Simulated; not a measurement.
# Cu2Ti4S8, a composed functional: a self-consistent calculation at fixed positions

Program: an electronic-structure code (development build), plane waves with its own PAW datasets. The cell is a slab in vacuum. It was generated, and needn't be a real material.

## Input

Lengths are in Å, energies in eV and positions fractional. Keys for the starting density, mixing and convergence are left out.

```yaml
crystal:
  lattice:
    - [7.242091, 0.0, 0.0]
    - [3.422087, -6.319332, 0.0]
    - [0.0, 0.0, 21.66694161]
  atoms:
    - { symbol: Cu, position: [0.360772, 0.367439, 0.57334612] }
    - { symbol: Cu, position: [0.04346, 0.043697, 0.49880101] }
    - { symbol: Ti, position: [0.524212, 0.542864, 0.40716133] }
    - { symbol: Ti, position: [0.027852, 0.570961, 0.39230271] }
    - { symbol: Ti, position: [0.569865, 0.039067, 0.40607765] }
    - { symbol: Ti, position: [0.677306, 0.722382, 0.52681126] }
    - { symbol: S, position: [0.539673, 0.567905, 0.60255494] }
    - { symbol: S, position: [0.404084, 0.867906, 0.4640649] }
    - { symbol: S, position: [0.509026, 0.055162, 0.60044159] }
    - { symbol: S, position: [0.019768, 0.056222, 0.60509439] }
    - { symbol: S, position: [0.987887, 0.586666, 0.60769729] }
    - { symbol: S, position: [0.837809, 0.897051, 0.45327438] }
    - { symbol: S, position: [0.360997, 0.396725, 0.45864477] }
    - { symbol: S, position: [0.844641, 0.420469, 0.46233478] }
kpoints:
  mp_grid: { grid: [3, 3, 1], shift: [0.0, 0.0, 0.0] }
magnetization:
  spin_polarized: false
scf:
  occupations: { method: fermi_dirac }
  lower_state_search: "off"
hamiltonian:
  pseudopotentials: { kind: paw }
  xc:
    exchange: { pbe: { weight: 1.0, kappa: 0.494, mu: 0.2766 } }
    correlation: { pbe: { weight: 1.0, beta: 0.0545 } }
efield:
  axis: 3
  dipole_correction: true
  amplitude: 0.0
basis:
  ecutwfc: 420
```

## Result

- Free energy: -30599.1206 eV per cell, -2185.6515 eV per atom (its zero depends on the PAW datasets)
- Energy extrapolated to zero smearing: -30598.7371 eV per cell
- Valence electrons: 134
- k-points at the start of the run: 5
- Spin: not polarised

Electrons near each atom are the smooth valence density's integral over a sphere (radii in Å: Cu 1.40, Ti 1.40, S 1.32). The spheres may overlap, only waves up to 11 Å⁻¹ are summed, and the values aren't ionic charges.

| Atom | Electrons |
|---|---|
| Cu 1 | 18.60 |
| Cu 2 | 18.41 |
| Ti 3 | 10.96 |
| Ti 4 | 10.62 |
| Ti 5 | 11.20 |
| Ti 6 | 11.05 |
| S 7 | 5.04 |
| S 8 | 5.54 |
| S 9 | 5.19 |
| S 10 | 4.88 |
| S 11 | 4.95 |
| S 12 | 5.70 |
| S 13 | 5.43 |
| S 14 | 5.42 |

Long-wave Fourier components of the smooth valence density, as its integral over the cell times exp(-iG·r), in electrons:

| h k l | d, Å | Re | Im |
|---|---|---|---|
| 0 0 1 | 21.667 | -118 | -1.68 |
| 0 0 2 | 10.834 | 77.3 | 2.91 |
| 0 0 3 | 7.222 | -29.2 | -3.38 |
| 1 0 0 | 6.368 | -10.2 | -1.69 |
| 0 1 0 | 6.319 | -6.38 | -0.34 |
| 1 1 0 | 6.198 | -4.75 | 9.33 |
| 1 0 1 | 6.110 | 14.4 | 0.73 |
| 1 0 -1 | 6.110 | 1.49 | 2.26 |
| 0 1 1 | 6.067 | 9.63 | 1.01 |
| 0 1 -1 | 6.067 | -3.44 | 0.20 |
| 1 1 1 | 5.959 | 1.85 | -4.15 |
| 1 1 -1 | 5.959 | 3.05 | -7.76 |
| 1 0 2 | 5.490 | -12.8 | 0.97 |
| 1 0 -2 | 5.490 | 9.49 | -2.59 |

This state isn't known to be the ground state.
